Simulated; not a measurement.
# BaS, RPBE with spin-orbit coupling: a self-consistent calculation at fixed positions

Program: an electronic-structure code (development build), plane waves with its own PAW datasets. The cell is strained, with displaced atoms. It was generated, and needn't be a real material.

## Input

Lengths are in Å, energies in eV and positions fractional. Keys for the starting density, mixing and convergence are left out.

```yaml
crystal:
  lattice:
    - [0.002832, 3.214608, 3.255818]
    - [3.226787, -0.024097, 3.282747]
    - [3.233382, 3.248132, -0.030692]
  atoms:
    - { symbol: Ba, position: [0.991529, 0.009443, 0.00235] }
    - { symbol: S, position: [0.488979, 0.489484, 0.512708] }
kpoints:
  mp_grid: { grid: [5, 5, 5], shift: [0.5, 0.0, 0.5] }
magnetization:
  noncollinear: true
  spin_orbit: true
scf:
  occupations: { method: fermi_dirac, width: 0.0371 }
hamiltonian:
  pseudopotentials: { kind: paw_fr }
  xc: rpbe
basis:
  ecutwfc: 420
```

## Result

- Free energy: -6873.7135 eV per cell, -3436.8567 eV per atom (its zero depends on the PAW datasets)
- Energy extrapolated to zero smearing: -6873.7135 eV per cell
- Valence electrons: 16
- k-points at the start of the run: 63
- Spin: spinor wavefunctions, with every site's spin moment under 0.01 μB

Electrons near each atom are the smooth valence density's integral over a sphere (radii in Å: Ba 1.40, S 1.32). The spheres may overlap, only waves up to 11 Å⁻¹ are summed, and the values aren't ionic charges.

| Atom | Electrons |
|---|---|
| Ba 1 | 7.35 |
| S 2 | 5.32 |

Long-wave Fourier components of the smooth valence density, as its integral over the cell times exp(-iG·r), in electrons:

| h k l | d, Å | Re | Im |
|---|---|---|---|
| 0 0 1 | 3.782 | 1.10 | 0.23 |
| 0 1 0 | 3.772 | 1.08 | -0.54 |
| 1 1 1 | 3.735 | 1.08 | -0.31 |
| 1 0 0 | 3.731 | 1.07 | 0.00 |
| 1 1 0 | 3.284 | 7.17 | 0.41 |
| 1 0 1 | 3.243 | 7.05 | 0.12 |
| 0 1 1 | 3.229 | 6.99 | -0.33 |
| 0 1 -1 | 2.328 | 3.22 | 0.12 |
| 1 0 -1 | 2.304 | 3.10 | 0.32 |
| 1 2 1 | 2.301 | 3.10 | 0.02 |
| 1 1 2 | 2.291 | 3.06 | -0.09 |
| 2 1 1 | 2.288 | 3.04 | 0.22 |
| 1 -1 0 | 2.285 | 3.02 | 0.20 |
| 1 1 -1 | 1.986 | 0.29 | -0.14 |

This state isn't known to be the ground state.
